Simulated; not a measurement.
# B2Au, r2SCAN with spin-orbit coupling: a self-consistent calculation at fixed positions

Program: an electronic-structure code (development build), plane waves with its own PAW datasets. The cell matches entry 1510576 of the Crystallography Open Database, at 1.012 times its volume per atom.

## Input

Lengths are in Å, energies in eV and positions fractional. Keys for the starting density, mixing and convergence are left out.

```yaml
crystal:
  lattice:
    - [3.152602, 0.0, 0.0]
    - [-1.576301, 2.730234, 0.0]
    - [0.0, 0.0, 3.534127]
  atoms:
    - { symbol: B, position: [0.3333, 0.6667, 0.5] }
    - { symbol: B, position: [0.6666, 0.3333, 0.5] }
    - { symbol: Au, position: [0.0, 0.0, 0.0] }
kpoints:
  mp_grid: { grid: [7, 7, 5], shift: [0.0, 0.0, 0.5] }
magnetization:
  noncollinear: true
  spin_orbit: true
scf:
  occupations: { method: methfessel_paxton, width: 0.1879 }
hamiltonian:
  pseudopotentials: { kind: paw_fr }
  xc: r2scan
basis:
  ecutwfc: 500
```

## Result

- Free energy: -13449.0173 eV per cell, -4483.0058 eV per atom (its zero depends on the PAW datasets)
- Energy extrapolated to zero smearing: -13449.0158 eV per cell
- Valence electrons: 25
- k-points at the start of the run: 48
- Spin: spinor wavefunctions, with every site's spin moment under 0.01 μB

Electrons near each atom are the smooth valence density's integral over a sphere (radii in Å: B 1.15, Au 1.40). The spheres may overlap, only waves up to 11 Å⁻¹ are summed, and the values aren't ionic charges.

| Atom | Electrons |
|---|---|
| B 1 | 3.07 |
| B 2 | 3.07 |
| Au 3 | 17.98 |

Long-wave Fourier components of the smooth valence density, as its integral over the cell times exp(-iG·r), in electrons:

| h k l | d, Å | Re | Im |
|---|---|---|---|
| 0 0 1 | 3.534 | 9.75 | 0.00 |
| 0 1 0 | 2.730 | 9.56 | 0.00 |
| 1 0 0 | 2.730 | 9.56 | 0.00 |
| 1 -1 0 | 2.730 | 9.56 | 0.00 |
| 0 1 1 | 2.161 | 8.68 | 0.00 |
| 0 1 -1 | 2.161 | 8.68 | 0.00 |
| 1 0 1 | 2.161 | 8.68 | 0.00 |
| 1 0 -1 | 2.161 | 8.68 | 0.00 |
| 1 -1 1 | 2.161 | 8.68 | 0.00 |
| 1 -1 -1 | 2.161 | 8.68 | 0.00 |
| 0 0 2 | 1.767 | 6.37 | 0.00 |
| 1 1 0 | 1.576 | 4.31 | 0.00 |
| 1 -2 0 | 1.576 | 4.31 | 0.00 |
| 2 -1 0 | 1.576 | 4.31 | 0.00 |

This state isn't known to be the ground state.
